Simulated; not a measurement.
# F6Mo2, PBE: a self-consistent calculation at fixed positions

Program: an electronic-structure code (development build), plane waves with its own PAW datasets. The cell is strained, with displaced atoms. It was generated, and needn't be a real material.

## Input

Lengths are in Å, energies in eV and positions fractional. Keys for the starting density, mixing and convergence are left out.

```yaml
crystal:
  lattice:
    - [4.008015, 0.003252, -4.022728]
    - [0.068807, 3.825278, 0.065556]
    - [3.879579, 0.134363, 3.894293]
  atoms:
    - { symbol: F, position: [0.258237, 0.962551, 0.284412] }
    - { symbol: F, position: [0.737687, 0.992658, 0.768221] }
    - { symbol: F, position: [0.980394, 0.435273, 0.973083] }
    - { symbol: F, position: [0.510073, 0.499615, 0.463599] }
    - { symbol: F, position: [0.252793, 0.056447, 0.747792] }
    - { symbol: F, position: [0.728536, 0.005407, 0.251545] }
    - { symbol: Mo, position: [0.995689, 0.926426, 0.996988] }
    - { symbol: Mo, position: [0.535182, 0.964498, 0.471292] }
kpoints:
  mp_grid: { grid: [3, 5, 4], shift: [0.5, 0.0, 0.5] }
magnetization:
  spin_polarized: false
scf:
  occupations: { method: gaussian, width: 0.1977 }
  lower_state_search: "off"
hamiltonian:
  pseudopotentials: { kind: paw }
  xc: pbe
basis:
  ecutwfc: 420
```

## Result

- Free energy: -14758.0686 eV per cell, -1844.7586 eV per atom (its zero depends on the PAW datasets)
- Energy extrapolated to zero smearing: -14757.9961 eV per cell
- Valence electrons: 70
- k-points at the start of the run: 30
- Spin: not polarised

Electrons near each atom are the smooth valence density's integral over a sphere (radii in Å: F 0.96, Mo 1.40). The spheres may overlap, only waves up to 11 Å⁻¹ are summed, and the values aren't ionic charges.

| Atom | Electrons |
|---|---|
| F 1 | 6.78 |
| F 2 | 6.80 |
| F 3 | 6.83 |
| F 4 | 6.87 |
| F 5 | 6.72 |
| F 6 | 7.00 |
| Mo 7 | 13.18 |
| Mo 8 | 14.44 |

Long-wave Fourier components of the smooth valence density, as the integral over the cell of the density times exp(-iG·r), in electrons:

| h k l | d, Å | Re | Im |
|---|---|---|---|
| 1 0 0 | 5.679 | -1.54 | 3.79 |
| 0 0 1 | 5.492 | -0.51 | -1.94 |
| 1 0 -1 | 3.955 | 30.1 | -4.16 |
| 1 0 1 | 3.940 | 31.0 | 5.37 |
| 0 1 0 | 3.822 | 29.5 | 3.19 |
| 0 1 1 | 3.212 | 2.70 | -1.45 |
| 1 1 0 | 3.172 | -2.44 | 1.00 |
| 1 -1 0 | 3.169 | -0.49 | 1.62 |
| 0 1 -1 | 3.067 | -4.08 | 0.35 |
| 2 0 0 | 2.839 | 3.34 | -3.62 |
| 1 -1 -1 | 2.797 | 2.78 | -5.76 |
| 1 1 1 | 2.794 | 3.75 | -0.68 |
| 0 0 2 | 2.746 | 2.95 | 10.1 |
| 1 1 -1 | 2.702 | 3.09 | 6.16 |

This state isn't known to be the ground state.
